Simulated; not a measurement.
# Be2Cu2, RPBE +U: a self-consistent calculation at fixed positions

Program: an electronic-structure code (development build), plane waves with its own PAW datasets. The cell matches entry 9008807 of the Crystallography Open Database, at 1.003 times its volume per atom.

## Input

Lengths are in Å, energies in eV and positions fractional. Keys for the starting density, mixing and convergence are left out.

```yaml
crystal:
  lattice:
    - [2.700735, 2.700735, 0.0]
    - [0.0, 2.700735, 2.700735]
    - [2.700735, 0.0, 2.700735]
  atoms:
    - { symbol: Be, position: [0.0, 0.0, 0.0] }
    - { symbol: Be, position: [0.5, 0.5, 0.5] }
    - { symbol: Cu, position: [0.25, 0.25, 0.25] }
    - { symbol: Cu, position: [0.75, 0.75, 0.75] }
kpoints:
  mp_grid: { grid: [6, 6, 6], shift: [0.0, 0.0, 0.0] }
magnetization:
  spin_polarized: true
  magnetic_field: -5.59
scf:
  occupations: { method: fermi_dirac }
hamiltonian:
  pseudopotentials: { kind: paw }
  xc: rpbe
  hubbard:
    projectors: all-electron-ortho-atomic
    sites: [{ species: Cu, l: d, u_eff: 1.94 }]
basis:
  ecutwfc: 420
```

## Result

- Free energy: -13448.0823 eV per cell, -3362.0206 eV per atom (its zero depends on the PAW datasets)
- Energy extrapolated to zero smearing: -13448.0648 eV per cell
- Valence electrons: 42
- k-points at the start of the run: 16
- Spin: collinear, with every site's spin moment under 0.01 μB

Electrons near each atom are the smooth valence density's integral over a sphere (radii in Å: Be 1.31, Cu 1.40). The spheres may overlap, only waves up to 11 Å⁻¹ are summed, and the values aren't ionic charges.

| Atom | Electrons |
|---|---|
| Be 1 | 2.15 |
| Be 2 | 2.15 |
| Cu 3 | 19.05 |
| Cu 4 | 19.05 |

Long-wave Fourier components of the smooth valence density, as its integral over the cell times exp(-iG·r), in electrons:

| h k l | d, Å | Re | Im |
|---|---|---|---|
| 0 1 1 | 2.701 | -26.8 | 0.00 |
| 1 0 1 | 2.701 | -26.8 | 0.00 |
| 1 1 0 | 2.701 | -26.8 | 0.00 |
| 0 1 -1 | 1.910 | 21.8 | 0.00 |
| 1 0 -1 | 1.910 | 21.8 | 0.00 |
| 1 1 2 | 1.910 | 21.8 | 0.00 |
| 1 2 1 | 1.910 | 21.8 | 0.00 |
| 1 -1 0 | 1.910 | 21.8 | 0.00 |
| 2 1 1 | 1.910 | 21.8 | 0.00 |
| 0 0 2 | 1.559 | -18.1 | 0.00 |
| 0 2 0 | 1.559 | -18.1 | 0.00 |
| 2 0 0 | 1.559 | -18.1 | 0.00 |
| 2 2 2 | 1.559 | -18.1 | 0.00 |
| 0 2 2 | 1.350 | 14.9 | 0.00 |

This state isn't known to be the ground state.
